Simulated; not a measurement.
# RuI4K2, PBE: a self-consistent calculation at fixed positions

Program: an electronic-structure code (development build), plane waves with its own PAW datasets. The cell is a known structure type with other elements put in, then strained and with its atoms displaced. It was generated, and needn't be a real material.

## Input

Lengths are in Å, energies in eV and positions fractional. Keys for the starting density, mixing and convergence are left out.

```yaml
crystal:
  lattice:
    - [7.996018, 0.027742, 0.057601]
    - [0.027742, 7.814066, -0.286982]
    - [0.033499, -0.166897, 4.629531]
  atoms:
    - { symbol: Ru, position: [0.002111, 0.007154, 0.023123] }
    - { symbol: I, position: [0.241951, 0.244423, 0.020391] }
    - { symbol: I, position: [0.753347, 0.247716, 0.000463] }
    - { symbol: I, position: [0.748092, 0.763703, 0.010278] }
    - { symbol: I, position: [0.234972, 0.762534, 0.999731] }
    - { symbol: K, position: [0.488158, 0.027146, 0.491393] }
    - { symbol: K, position: [0.005797, 0.498037, 0.485339] }
kpoints:
  mp_grid: { grid: [3, 3, 4], shift: [0.0, 0.5, 0.0] }
magnetization:
  spin_polarized: false
scf:
  occupations: { method: gaussian, width: 0.0397 }
hamiltonian:
  pseudopotentials: { kind: paw }
  xc: pbe
basis:
  ecutwfc: 420
```

## Result

- Free energy: -39009.7999 eV per cell, -5572.8286 eV per atom (its zero depends on the PAW datasets)
- Energy extrapolated to zero smearing: -39009.7944 eV per cell
- Valence electrons: 102
- k-points at the start of the run: 19
- Spin: not polarised

Electrons near each atom are the smooth valence density's integral over a sphere (radii in Å: Ru 1.40, I 1.40, K 1.40). The spheres may overlap, only waves up to 11 Å⁻¹ are summed, and the values aren't ionic charges.

| Atom | Electrons |
|---|---|
| Ru 1 | 14.81 |
| I 2 | 15.14 |
| I 3 | 15.12 |
| I 4 | 15.10 |
| I 5 | 15.13 |
| K 6 | 7.82 |
| K 7 | 7.81 |

Long-wave Fourier components of the smooth valence density, as its integral over the cell times exp(-iG·r), in electrons:

| h k l | d, Å | Re | Im |
|---|---|---|---|
| 1 0 0 | 7.995 | 17.2 | -0.96 |
| 0 1 0 | 7.798 | 17.9 | -2.19 |
| 1 1 0 | 5.604 | -0.80 | 0.03 |
| 1 -1 0 | 5.561 | -0.50 | -1.31 |
| 0 0 1 | 4.620 | 52.6 | -5.42 |
| 0 1 -1 | 4.108 | 15.6 | 2.21 |
| 1 0 1 | 4.026 | 12.8 | -1.33 |
| 2 0 0 | 3.998 | -25.3 | -3.23 |
| 1 0 -1 | 3.975 | 14.3 | 2.67 |
| 0 2 0 | 3.899 | -25.2 | -0.14 |
| 0 1 1 | 3.854 | 13.1 | -0.97 |
| 1 -1 1 | 3.667 | 22.6 | -1.81 |
| 1 1 -1 | 3.640 | 22.9 | -2.86 |
| 2 1 0 | 3.569 | 10.3 | -0.58 |

This state isn't known to be the ground state.
